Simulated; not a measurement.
# Sb8Te16Ga4, a composed functional: a self-consistent calculation at fixed positions

Program: an electronic-structure code (development build), plane waves with its own PAW datasets. The cell is disordered. It was generated, and needn't be a real material.

## Input

Lengths are in Å, energies in eV and positions fractional. Keys for the starting density, mixing and convergence are left out.

```yaml
crystal:
  lattice:
    - [11.481563, 2.889792, 0.141665]
    - [1.182931, 9.480233, 0.711709]
    - [-2.328526, -1.237291, 8.420722]
  atoms:
    - { symbol: Sb, position: [0.561418, 0.416183, 0.954198] }
    - { symbol: Sb, position: [0.475403, 0.387937, 0.261261] }
    - { symbol: Sb, position: [0.034206, 0.932429, 0.957894] }
    - { symbol: Sb, position: [0.210311, 0.651384, 0.195134] }
    - { symbol: Sb, position: [0.213337, 0.395977, 0.410522] }
    - { symbol: Sb, position: [0.946064, 0.613717, 0.142255] }
    - { symbol: Sb, position: [0.021605, 0.112174, 0.65478] }
    - { symbol: Sb, position: [0.022237, 0.94093, 0.322669] }
    - { symbol: Te, position: [0.422653, 0.173283, 0.968362] }
    - { symbol: Te, position: [0.206708, 0.084221, 0.228409] }
    - { symbol: Te, position: [0.242188, 0.513537, 0.851209] }
    - { symbol: Te, position: [0.478665, 0.872973, 0.43328] }
    - { symbol: Te, position: [0.868221, 0.288409, 0.108201] }
    - { symbol: Te, position: [0.509169, 0.199972, 0.564964] }
    - { symbol: Te, position: [0.692566, 0.718145, 0.249903] }
    - { symbol: Te, position: [0.494165, 0.570575, 0.586412] }
    - { symbol: Ga, position: [0.547458, 0.7916, 0.856869] }
    - { symbol: Ga, position: [0.75393, 0.959783, 0.104987] }
    - { symbol: Ga, position: [0.065319, 0.311163, 0.947903] }
    - { symbol: Ga, position: [0.740186, 0.908891, 0.556742] }
    - { symbol: Te, position: [0.258183, 0.799863, 0.704534] }
    - { symbol: Te, position: [0.754354, 0.288905, 0.73798] }
    - { symbol: Te, position: [0.888341, 0.421159, 0.451947] }
    - { symbol: Te, position: [0.287772, 0.101821, 0.616336] }
    - { symbol: Te, position: [0.758642, 0.170357, 0.390942] }
    - { symbol: Te, position: [0.408147, 0.738804, 0.08273] }
    - { symbol: Te, position: [0.999983, 0.688132, 0.520083] }
    - { symbol: Te, position: [0.860899, 0.607195, 0.765216] }
kpoints:
  mp_grid: { grid: [2, 2, 2], shift: [0.5, 0.5, 0.0] }
magnetization:
  spin_polarized: false
scf:
  occupations: { method: fermi_dirac }
  lower_state_search: "off"
hamiltonian:
  pseudopotentials: { kind: paw }
  xc: { exchange: r2scan, correlation: pbe }
basis:
  ecutwfc: 500
```

## Result

- Free energy: -179046.7649 eV per cell, -6394.5273 eV per atom (its zero depends on the PAW datasets)
- Energy extrapolated to zero smearing: -179046.4539 eV per cell
- Valence electrons: 428
- k-points at the start of the run: 4
- Spin: not polarised

Electrons near each atom are the smooth valence density's integral over a sphere (radii in Å: Sb 1.40, Te 1.40, Ga 1.40). The spheres may overlap, only waves up to 11 Å⁻¹ are summed, and the values aren't ionic charges.

| Atom | Electrons |
|---|---|
| Sb 1 | 12.79 |
| Sb 2 | 12.84 |
| Sb 3 | 12.83 |
| Sb 4 | 12.90 |
| Sb 5 | 12.82 |
| Sb 6 | 12.87 |
| Sb 7 | 12.88 |
| Sb 8 | 12.88 |
| Te 9 | 13.91 |
| Te 10 | 13.94 |
| Te 11 | 13.91 |
| Te 12 | 13.93 |
| Te 13 | 13.96 |
| Te 14 | 13.96 |
| Te 15 | 13.99 |
| Te 16 | 13.93 |
| Ga 17 | 11.54 |
| Ga 18 | 11.56 |
| Ga 19 | 11.56 |
| Ga 20 | 11.59 |
| Te 21 | 13.94 |
| Te 22 | 13.96 |
| Te 23 | 13.92 |
| Te 24 | 13.94 |
| Te 25 | 14.01 |
| Te 26 | 13.94 |
| Te 27 | 13.96 |
| Te 28 | 13.97 |

Long-wave Fourier components of the smooth valence density, as its integral over the cell times exp(-iG·r), in electrons:

| h k l | d, Å | Re | Im |
|---|---|---|---|
| 1 0 0 | 10.653 | 5.68 | -2.61 |
| 0 1 0 | 8.930 | -6.60 | 0.17 |
| 0 0 1 | 8.474 | -14.3 | -10.1 |
| 1 1 0 | 8.452 | 13.6 | -6.46 |
| 1 0 -1 | 7.681 | -6.20 | 1.54 |
| 1 1 -1 | 6.719 | 1.08 | -9.45 |
| 0 1 1 | 6.149 | -7.31 | 0.87 |
| 0 1 -1 | 6.145 | -25.0 | 9.52 |
| 1 0 1 | 5.921 | 8.39 | -21.0 |
| 1 -1 0 | 5.903 | -4.94 | -2.13 |
| 2 1 0 | 5.498 | -2.83 | -7.81 |
| 1 1 1 | 5.447 | 25.6 | -1.94 |
| 2 0 0 | 5.327 | 15.8 | 21.9 |
| 2 1 -1 | 5.312 | 6.63 | -15.3 |

This state isn't known to be the ground state.
